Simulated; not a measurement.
# Bi2O9PbV2, r2SCAN: a self-consistent calculation at fixed positions

Program: an electronic-structure code (development build), plane waves with its own PAW datasets. The cell is a known structure type with other elements put in, at an estimated volume. It was generated, and needn't be a real material.

## Input

Lengths are in Å, energies in eV and positions fractional. Keys for the starting density, mixing and convergence are left out.

```yaml
crystal:
  lattice:
    - [-2.734494, 2.739971, 0.0]
    - [2.734494, 0.0, 12.711515]
    - [2.734494, 2.739971, 0.0]
  atoms:
    - { symbol: Bi, position: [0.202, 0.404, 0.798] }
    - { symbol: Bi, position: [0.798, 0.596, 0.202] }
    - { symbol: O, position: [0.25, 0.5, 0.25] }
    - { symbol: O, position: [0.5, 0.0, 0.5] }
    - { symbol: Pb, position: [0.0, 0.0, 0.0] }
    - { symbol: O, position: [0.088, 0.176, 0.412] }
    - { symbol: O, position: [0.412, 0.824, 0.088] }
    - { symbol: V, position: [0.412, 0.824, 0.588] }
    - { symbol: V, position: [0.588, 0.176, 0.412] }
    - { symbol: O, position: [0.324, 0.648, 0.676] }
    - { symbol: O, position: [0.676, 0.352, 0.324] }
    - { symbol: O, position: [0.912, 0.824, 0.588] }
    - { symbol: O, position: [0.588, 0.176, 0.912] }
    - { symbol: O, position: [0.75, 0.5, 0.75] }
kpoints:
  mp_grid: { grid: [5, 2, 5], shift: [0.0, 0.0, 0.0] }
magnetization:
  spin_polarized: false
scf:
  occupations: { method: fermi_dirac }
  lower_state_search: "off"
hamiltonian:
  pseudopotentials: { kind: paw }
  xc: r2scan
basis:
  ecutwfc: 500
```

## Result

- Free energy: -47692.9660 eV per cell, -3406.6404 eV per atom (its zero depends on the PAW datasets)
- Energy extrapolated to zero smearing: -47692.9050 eV per cell
- Valence electrons: 124
- k-points at the start of the run: 18
- Spin: not polarised

Electrons near each atom are the smooth valence density's integral over a sphere (radii in Å: Bi 1.40, O 0.95, Pb 1.40, V 1.40). The spheres may overlap, only waves up to 11 Å⁻¹ are summed, and the values aren't ionic charges.

| Atom | Electrons |
|---|---|
| Bi 1 | 12.58 |
| Bi 2 | 12.58 |
| O 3 | 5.71 |
| O 4 | 5.57 |
| Pb 5 | 11.71 |
| O 6 | 5.64 |
| O 7 | 5.64 |
| V 8 | 12.62 |
| V 9 | 12.62 |
| O 10 | 5.46 |
| O 11 | 5.46 |
| O 12 | 5.64 |
| O 13 | 5.64 |
| O 14 | 5.71 |

Long-wave Fourier components of the smooth valence density, as its integral over the cell times exp(-iG·r), in electrons:

| h k l | d, Å | Re | Im |
|---|---|---|---|
| 0 1 0 | 12.711 | -1.39 | 0.00 |
| 0 2 0 | 6.356 | 7.21 | 0.00 |
| 0 3 0 | 4.237 | -20.6 | 0.00 |
| 0 0 1 | 3.827 | -10.7 | 0.00 |
| 0 1 1 | 3.827 | -10.7 | 0.00 |
| 1 0 0 | 3.827 | -10.7 | 0.00 |
| 1 -1 0 | 3.827 | -10.7 | 0.00 |
| 0 1 -1 | 3.521 | 0.59 | 0.00 |
| 0 2 1 | 3.521 | 0.59 | 0.00 |
| 1 1 0 | 3.521 | 0.59 | 0.00 |
| 1 -2 0 | 3.521 | 0.59 | 0.00 |
| 0 4 0 | 3.178 | -8.42 | 0.00 |
| 0 3 1 | 3.080 | 27.7 | 0.00 |
| 0 2 -1 | 3.080 | 27.7 | 0.00 |

This state isn't known to be the ground state.
